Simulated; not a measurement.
# HgLu, a composed functional: a self-consistent calculation at fixed positions

Program: an electronic-structure code (development build), plane waves with its own PAW datasets. The cell is strained, with displaced atoms. It was generated, and needn't be a real material.

## Input

Lengths are in Å, energies in eV and positions fractional. Keys for the starting density, mixing and convergence are left out.

```yaml
crystal:
  lattice:
    - [3.638839, 0.058834, -0.012954]
    - [0.058834, 3.622652, 0.030554]
    - [-0.012954, 0.030554, 3.703348]
  atoms:
    - { symbol: Hg, position: [0.96913, 0.988739, 0.979213] }
    - { symbol: Lu, position: [0.513111, 0.385905, 0.48369] }
kpoints:
  mp_grid: { grid: [3, 3, 3], shift: [0, 0, 0] }
magnetization:
  spin_polarized: false
scf:
  occupations: { method: fermi_dirac }
hamiltonian:
  pseudopotentials: { kind: paw }
  xc:
    exchange: pbe
    correlation: pbe
    exx: { coeff: 0.358, omega: 0.22 }
basis:
  ecutwfc: 420
```

## Result

The hybrid ran on the mesh above. Its free energy and density were then corrected to a 5×5×5 mesh, by adding the change that a PBE run showed between the two meshes.

- Free energy: -28551.1308 eV per cell, -14275.5654 eV per atom (its zero depends on the PAW datasets)
- Valence electrons: 45
- k-points at the start of the run: 14
- Spin: not polarised

Electrons near each atom are the smooth valence density's integral over a sphere (radii in Å: Hg 1.40, Lu 1.40). The spheres may overlap, only waves up to 11 Å⁻¹ are summed, and the values aren't ionic charges.

| Atom | Electrons |
|---|---|
| Hg 1 | 18.75 |
| Lu 2 | 22.76 |

Long-wave Fourier components of the smooth valence density, as its integral over the cell times exp(-iG·r), in electrons:

| h k l | d, Å | Re | Im |
|---|---|---|---|
| 0 0 1 | 3.703 | -4.51 | -0.05 |
| 1 0 0 | 3.637 | -4.70 | 4.36 |
| 0 1 0 | 3.621 | 0.16 | -11.4 |
| 0 1 1 | 2.611 | 21.4 | 13.6 |
| 1 1 0 | 2.609 | 23.2 | 12.1 |
| 1 0 -1 | 2.605 | 26.2 | -2.18 |
| 1 0 1 | 2.585 | 25.8 | 3.78 |
| 0 1 -1 | 2.567 | 23.4 | 8.27 |
| 1 -1 0 | 2.525 | 21.2 | -9.65 |
| 1 1 1 | 2.139 | -2.16 | -5.80 |
| 1 1 -1 | 2.126 | -3.23 | -5.69 |
| 1 -1 -1 | 2.103 | 0.03 | 10.4 |
| 1 -1 1 | 2.070 | -2.22 | 10.4 |
| 0 0 2 | 1.851 | 17.9 | 4.11 |

This state isn't known to be the ground state.
